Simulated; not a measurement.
# HgAgF6, PBE: a self-consistent calculation at fixed positions

Program: an electronic-structure code (development build), plane waves with its own PAW datasets. The cell is a known structure type with other elements put in, then strained and with its atoms displaced. It was generated, and needn't be a real material.

## Input

Lengths are in Å, energies in eV and positions fractional. Keys for the starting density, mixing and convergence are left out.

```yaml
crystal:
  lattice:
    - [2.682066, 4.6559, 0.059155]
    - [-2.557349, 4.583894, 0.083811]
    - [-0.064078, -3.00459, 4.961876]
  atoms:
    - { symbol: Hg, position: [0.501921, 0.499509, 0.517776] }
    - { symbol: Ag, position: [0.999595, 0.996442, 0.998782] }
    - { symbol: F, position: [0.213469, 0.631566, 0.772232] }
    - { symbol: F, position: [0.914121, 0.216441, 0.776242] }
    - { symbol: F, position: [0.634603, 0.923284, 0.780195] }
    - { symbol: F, position: [0.770277, 0.366206, 0.218369] }
    - { symbol: F, position: [0.080115, 0.770013, 0.226196] }
    - { symbol: F, position: [0.363965, 0.077207, 0.233868] }
kpoints:
  mp_grid: { grid: [4, 4, 4], shift: [0.0, 0.0, 0.0] }
magnetization:
  spin_polarized: false
scf:
  occupations: { method: fermi_dirac }
  lower_state_search: "off"
hamiltonian:
  pseudopotentials: { kind: paw }
  xc: pbe
basis:
  ecutwfc: 420
```

## Result

- Free energy: -26245.4644 eV per cell, -3280.6831 eV per atom (its zero depends on the PAW datasets)
- Energy extrapolated to zero smearing: -26245.4007 eV per cell
- Valence electrons: 81
- k-points at the start of the run: 36
- Spin: not polarised

Electrons near each atom are the smooth valence density's integral over a sphere (radii in Å: Hg 1.40, Ag 1.40, F 0.96). The spheres may overlap, only waves up to 11 Å⁻¹ are summed, and the values aren't ionic charges.

| Atom | Electrons |
|---|---|
| Hg 1 | 18.27 |
| Ag 2 | 19.09 |
| F 3 | 6.68 |
| F 4 | 6.71 |
| F 5 | 6.65 |
| F 6 | 6.65 |
| F 7 | 6.66 |
| F 8 | 6.64 |

Long-wave Fourier components of the smooth valence density, as its integral over the cell times exp(-iG·r), in electrons:

| h k l | d, Å | Re | Im |
|---|---|---|---|
| 0 0 1 | 5.008 | 5.57 | 1.87 |
| 1 0 0 | 4.416 | 4.26 | 0.50 |
| 1 1 -1 | 4.376 | 5.12 | -1.44 |
| 0 1 0 | 4.342 | 4.25 | 0.30 |
| 1 1 0 | 3.988 | 33.0 | 1.10 |
| 1 0 -1 | 3.918 | 33.0 | 1.73 |
| 0 1 -1 | 3.823 | 31.7 | 1.43 |
| 1 0 1 | 2.921 | 22.0 | -0.21 |
| 0 1 1 | 2.918 | 22.2 | -0.76 |
| 1 1 -2 | 2.871 | 21.9 | 2.95 |
| 2 1 -1 | 2.686 | 8.60 | 0.36 |
| 1 2 -1 | 2.622 | 8.61 | 0.46 |
| 1 -1 0 | 2.619 | 7.90 | -0.69 |
| 1 1 1 | 2.554 | -2.93 | 1.74 |

This state isn't known to be the ground state.
